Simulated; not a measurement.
# Si2As2N2, r2SCAN: a self-consistent calculation at fixed positions

Program: an electronic-structure code (development build), plane waves with its own PAW datasets. The cell is a known structure type with other elements put in, then strained and with its atoms displaced. It was generated, and needn't be a real material.

## Input

Lengths are in Å, energies in eV and positions fractional. Keys for the starting density, mixing and convergence are left out.

```yaml
crystal:
  lattice:
    - [3.209682, -0.021251, 0.009072]
    - [-0.021251, 3.335556, 0.040338]
    - [0.020372, 0.090579, 7.75245]
  atoms:
    - { symbol: Si, position: [0.011981, 0.956452, 0.989231] }
    - { symbol: Si, position: [0.561622, 0.557303, 0.955579] }
    - { symbol: As, position: [0.58267, 0.964258, 0.608305] }
    - { symbol: As, position: [0.953199, 0.421754, 0.400699] }
    - { symbol: "N", position: [0.543681, 0.958958, 0.266712] }
    - { symbol: "N", position: [0.098624, 0.573001, 0.752668] }
kpoints:
  mp_grid: { grid: [6, 5, 3], shift: [0.0, 0.5, 0.0] }
magnetization:
  spin_polarized: false
scf:
  occupations: { method: fermi_dirac, width: 0.0135 }
  lower_state_search: "off"
hamiltonian:
  pseudopotentials: { kind: paw }
  xc: r2scan
basis:
  ecutwfc: 500
```

## Result

- Free energy: -11767.1762 eV per cell, -1961.1960 eV per atom (its zero depends on the PAW datasets)
- Energy extrapolated to zero smearing: -11767.1750 eV per cell
- Valence electrons: 48
- k-points at the start of the run: 46
- Spin: not polarised

Electrons near each atom are the smooth valence density's integral over a sphere (radii in Å: Si 1.40, As 1.40, N 1.02). The spheres may overlap, only waves up to 11 Å⁻¹ are summed, and the values aren't ionic charges.

| Atom | Electrons |
|---|---|
| Si 1 | 3.79 |
| Si 2 | 3.89 |
| As 3 | 13.88 |
| As 4 | 13.83 |
| N 5 | 4.43 |
| N 6 | 4.63 |

Long-wave Fourier components of the smooth valence density, as its integral over the cell times exp(-iG·r), in electrons:

| h k l | d, Å | Re | Im |
|---|---|---|---|
| 0 0 1 | 7.751 | -16.1 | 1.74 |
| 0 0 2 | 3.875 | 1.68 | 1.78 |
| 0 1 0 | 3.335 | 1.28 | 0.77 |
| 1 0 0 | 3.209 | 0.51 | 7.49 |
| 0 1 1 | 3.090 | -5.66 | 7.75 |
| 0 1 -1 | 3.037 | 4.17 | -2.02 |
| 1 0 1 | 2.971 | 0.73 | -11.1 |
| 1 0 -1 | 2.959 | -1.83 | -0.72 |
| 0 0 3 | 2.584 | 8.69 | -0.04 |
| 0 1 2 | 2.558 | 4.80 | -18.0 |
| 0 1 -2 | 2.498 | -6.15 | 12.8 |
| 1 0 2 | 2.479 | 3.12 | 17.5 |
| 1 0 -2 | 2.465 | -0.18 | -11.7 |
| 1 -1 0 | 2.328 | -18.3 | 8.78 |

This state isn't known to be the ground state.
